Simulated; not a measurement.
# Ba4Co8O8, PBE +U: a self-consistent calculation at fixed positions

Program: an electronic-structure code (development build), plane waves with its own PAW datasets. The cell is a known structure type with other elements put in, at an estimated volume. It was generated, and needn't be a real material.

## Input

Lengths are in Å, energies in eV and positions fractional. Keys for the starting density, mixing and convergence are left out.

```yaml
crystal:
  lattice:
    - [5.62354036, 5.62354036, 0.0]
    - [-5.62354036, 5.62354036, 0.0]
    - [2.81177018, 2.81177018, -4.94541389]
  atoms:
    - { symbol: Ba, position: [0.0, 0.875, 0.75] }
    - { symbol: Ba, position: [0.5, 0.375, 0.75] }
    - { symbol: Ba, position: [0.0, 0.125, 0.25] }
    - { symbol: Ba, position: [0.5, 0.625, 0.25] }
    - { symbol: Co, position: [0.0, 0.5, 0.0], spin: 3.0 }
    - { symbol: Co, position: [0.5, 0.0, 0.0], spin: 3.0 }
    - { symbol: Co, position: [0.25, 0.25, 0.5], spin: 3.0 }
    - { symbol: Co, position: [0.75, 0.75, 0.5], spin: 3.0 }
    - { symbol: Co, position: [0.25, 0.75, 0.0], spin: -3.0 }
    - { symbol: Co, position: [0.75, 0.25, 0.0], spin: -3.0 }
    - { symbol: Co, position: [0.0, 0.5, 0.5], spin: -3.0 }
    - { symbol: Co, position: [0.5, 0.0, 0.5], spin: -3.0 }
    - { symbol: O, position: [0.26, 0.125, 0.73] }
    - { symbol: O, position: [0.76, 0.625, 0.73] }
    - { symbol: O, position: [0.26, 0.875, 0.23] }
    - { symbol: O, position: [0.76, 0.375, 0.23] }
    - { symbol: O, position: [0.24, 0.375, 0.27] }
    - { symbol: O, position: [0.74, 0.875, 0.27] }
    - { symbol: O, position: [0.24, 0.625, 0.77] }
    - { symbol: O, position: [0.74, 0.125, 0.77] }
kpoints:
  mp_grid: { grid: [3, 3, 4], shift: [0.5, 0.0, 0.5] }
magnetization:
  spin_polarized: true
scf:
  occupations: { method: fermi_dirac }
hamiltonian:
  pseudopotentials: { kind: paw }
  xc: pbe
  hubbard:
    projectors: all-electron-ortho-atomic
    sites: [{ species: Co, l: d, u_eff: 1.83 }]
basis:
  ecutwfc: 420
```

## Result

- Free energy: -69342.5760 eV per cell, -3467.1288 eV per atom (its zero depends on the PAW datasets)
- Energy extrapolated to zero smearing: -69342.5612 eV per cell
- Valence electrons: 224
- k-points at the start of the run: 18
- Spin: collinear

Electrons near each atom are the smooth valence density's integral over a sphere (radii in Å: Ba 1.40, Co 1.39, O 0.95). The spheres may overlap, only waves up to 11 Å⁻¹ are summed, and the values aren't ionic charges. The spin moments are the program's own, from other spheres that don't overlap.

| Atom | Electrons | Spin moment, μB |
|---|---|---|
| Ba 1 | 7.40 | 0.00 |
| Ba 2 | 7.40 | 0.00 |
| Ba 3 | 7.40 | 0.00 |
| Ba 4 | 7.40 | 0.00 |
| Co 5 | 17.04 | 1.66 |
| Co 6 | 17.04 | 1.66 |
| Co 7 | 17.04 | 1.66 |
| Co 8 | 17.04 | 1.66 |
| Co 9 | 17.04 | -1.66 |
| Co 10 | 17.04 | -1.66 |
| Co 11 | 17.04 | -1.66 |
| Co 12 | 17.04 | -1.66 |
| O 13 | 5.75 | 0.00 |
| O 14 | 5.75 | 0.00 |
| O 15 | 5.75 | 0.00 |
| O 16 | 5.75 | 0.00 |
| O 17 | 5.75 | 0.00 |
| O 18 | 5.75 | 0.00 |
| O 19 | 5.75 | 0.00 |
| O 20 | 5.75 | 0.00 |

Long-wave Fourier components of the smooth valence density, as its integral over the cell times exp(-iG·r), in electrons:

| h k l | d, Å | Re | Im |
|---|---|---|---|
| 1 1 0 | 4.889 | -43.7 | 0.00 |
| 1 1 1 | 4.889 | 43.7 | 0.00 |
| 1 -1 0 | 4.889 | -43.7 | 0.00 |
| 1 -1 1 | 4.889 | -43.7 | 0.00 |
| 0 2 1 | 3.099 | 21.4 | 0.00 |
| 0 2 -1 | 3.099 | -21.4 | 0.00 |
| 2 0 0 | 3.099 | -21.3 | 0.00 |
| 2 0 2 | 3.099 | 21.3 | 0.00 |
| 1 1 2 | 2.844 | -61.6 | 0.00 |
| 1 1 -1 | 2.844 | 61.6 | 0.00 |
| 1 -1 2 | 2.844 | -61.6 | 0.00 |
| 1 -1 -1 | 2.844 | -61.6 | 0.00 |
| 2 2 1 | 2.812 | -46.1 | 0.00 |
| 2 -2 1 | 2.812 | 46.1 | 0.00 |

This state isn't known to be the ground state.
